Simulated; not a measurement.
# Se4GeHgAg2S, HSE06: a self-consistent calculation at fixed positions

Program: an electronic-structure code (development build), plane waves with its own PAW datasets. The cell is a crystal's, with a point defect. It was generated, and needn't be a real material.

## Input

Lengths are in Å, energies in eV and positions fractional. Keys for the starting density, mixing and convergence are left out.

```yaml
crystal:
  lattice:
    - [0.002715, 5.871417, 0.047985]
    - [6.034302, 0.002715, -0.004138]
    - [3.022483, 2.890971, -5.874992]
  atoms:
    - { symbol: Se, position: [0.379949, 0.359289, 0.74208] }
    - { symbol: Se, position: [0.62184, 0.155607, 0.238409] }
    - { symbol: Se, position: [0.911077, 0.89606, 0.666324] }
    - { symbol: Se, position: [0.188559, 0.566127, 0.273771] }
    - { symbol: Ge, position: [0.489823, 0.506935, 0.985405] }
    - { symbol: Hg, position: [0.015979, 0.050392, 0.019262] }
    - { symbol: Ag, position: [0.712949, 0.30048, 0.482454] }
    - { symbol: Ag, position: [0.283551, 0.762454, 0.445736] }
    - { symbol: S, position: [0.552506, 0.985016, 0.059353] }
kpoints:
  mp_grid: { grid: [2, 2, 2], shift: [0, 0, 0] }
magnetization:
  spin_polarized: false
scf:
  occupations: { method: fermi_dirac, width: 0.0387 }
hamiltonian:
  pseudopotentials: { kind: paw }
  xc: hse06
basis:
  ecutwfc: 420
```

## Result

The hybrid ran on the mesh above. Its free energy and density were then corrected to a 4×4×3 mesh, by adding the change that a PBE run showed between the two meshes.

- Free energy: -56079.8249 eV per cell, -6231.0917 eV per atom (its zero depends on the PAW datasets)
- Valence electrons: 142
- k-points at the start of the run: 8
- Spin: not polarised

Electrons near each atom are the smooth valence density's integral over a sphere (radii in Å: Se 1.40, Ge 1.40, Hg 1.40, Ag 1.40, S 1.32). The spheres may overlap, only waves up to 11 Å⁻¹ are summed, and the values aren't ionic charges.

| Atom | Electrons |
|---|---|
| Se 1 | 15.40 |
| Se 2 | 15.51 |
| Se 3 | 14.94 |
| Se 4 | 15.31 |
| Ge 5 | 12.87 |
| Hg 6 | 18.69 |
| Ag 7 | 18.26 |
| Ag 8 | 18.48 |
| S 9 | 5.63 |

Long-wave Fourier components of the smooth valence density, as its integral over the cell times exp(-iG·r), in electrons:

| h k l | d, Å | Re | Im |
|---|---|---|---|
| 0 0 1 | 5.896 | -7.61 | -11.8 |
| 0 1 1 | 5.375 | 10.2 | -8.52 |
| 0 1 0 | 5.369 | 2.08 | -11.7 |
| 1 0 0 | 5.289 | -9.74 | -6.43 |
| 1 0 1 | 5.222 | -2.54 | 2.47 |
| 1 1 1 | 4.210 | -9.43 | -12.9 |
| 1 -1 0 | 4.206 | -1.49 | 3.53 |
| 1 -1 -1 | 3.444 | 30.6 | -38.0 |
| 1 1 0 | 3.443 | 52.5 | 36.5 |
| 1 1 2 | 3.409 | 50.6 | -40.0 |
| 1 -1 1 | 3.404 | 47.8 | 57.4 |
| 0 1 2 | 3.296 | 3.82 | -13.6 |
| 0 1 -1 | 3.292 | 5.77 | -9.05 |
| 1 0 -1 | 3.291 | 3.41 | -6.08 |

This state isn't known to be the ground state.
